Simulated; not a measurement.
# FLi5Hg4, PBE: a self-consistent calculation at fixed positions

Program: an electronic-structure code (development build), plane waves with its own PAW datasets. The cell is a known structure type with other elements put in, at an estimated volume. It was generated, and needn't be a real material.

## Input

Lengths are in Å, energies in eV and positions fractional. Keys for the starting density, mixing and convergence are left out.

```yaml
crystal:
  lattice:
    - [4.692883, 0.0, 0.0]
    - [-2.346441, 4.064156, 0.0]
    - [-2.346441, 1.354719, 10.534904]
  atoms:
    - { symbol: F, position: [0.499, 0.501, 0.497] }
    - { symbol: Li, position: [0.591, 0.409, 0.773] }
    - { symbol: Li, position: [0.939, 0.061, 0.817] }
    - { symbol: Hg, position: [0.7673, 0.2327, 0.3019] }
    - { symbol: Hg, position: [0.6785, 0.3215, 0.0355] }
    - { symbol: Li, position: [0.855, 0.145, 0.565] }
    - { symbol: Hg, position: [0.2213, 0.7787, 0.6639] }
    - { symbol: Li, position: [0.06, 0.94, 0.18] }
    - { symbol: Hg, position: [0.3137, 0.6863, 0.9411] }
    - { symbol: Li, position: [0.138, 0.862, 0.414] }
kpoints:
  mp_grid: { grid: [5, 5, 2], shift: [0.0, 0.0, 0.5] }
magnetization:
  spin_polarized: false
scf:
  occupations: { method: fermi_dirac }
  lower_state_search: "off"
hamiltonian:
  pseudopotentials: { kind: paw }
  xc: pbe
basis:
  ecutwfc: 420
```

## Result

- Free energy: -57087.2814 eV per cell, -5708.7281 eV per atom (its zero depends on the PAW datasets)
- Energy extrapolated to zero smearing: -57087.2247 eV per cell
- Valence electrons: 102
- k-points at the start of the run: 15
- Spin: not polarised

Electrons near each atom are the smooth valence density's integral over a sphere (radii in Å: F 0.96, Li 1.40, Hg 1.40). The spheres may overlap, only waves up to 11 Å⁻¹ are summed, and the values aren't ionic charges.

| Atom | Electrons |
|---|---|
| F 1 | 6.58 |
| Li 2 | 2.60 |
| Li 3 | 2.58 |
| Hg 4 | 18.56 |
| Hg 5 | 18.63 |
| Li 6 | 2.51 |
| Hg 7 | 18.59 |
| Li 8 | 2.47 |
| Hg 9 | 18.61 |
| Li 10 | 2.51 |

Long-wave Fourier components of the smooth valence density, as its integral over the cell times exp(-iG·r), in electrons:

| h k l | d, Å | Re | Im |
|---|---|---|---|
| 0 0 1 | 10.535 | 11.4 | 3.33 |
| 0 0 2 | 5.268 | 10.4 | 0.69 |
| 0 1 0 | 4.031 | -9.67 | -1.03 |
| 1 0 0 | 4.031 | -9.67 | 1.03 |
| 1 -1 -1 | 4.031 | -9.67 | -1.03 |
| 0 1 1 | 3.936 | -39.2 | -4.80 |
| 1 0 -1 | 3.936 | -39.2 | 4.80 |
| 1 -1 0 | 3.936 | -39.2 | -4.80 |
| 1 0 1 | 3.614 | 21.3 | 1.46 |
| 0 1 -1 | 3.614 | 21.3 | -1.46 |
| 1 -1 -2 | 3.614 | 21.3 | -1.46 |
| 0 0 3 | 3.512 | 31.7 | 10.1 |
| 0 1 2 | 3.418 | -11.6 | 0.59 |
| 1 -1 1 | 3.418 | -11.6 | 0.59 |

This state isn't known to be the ground state.
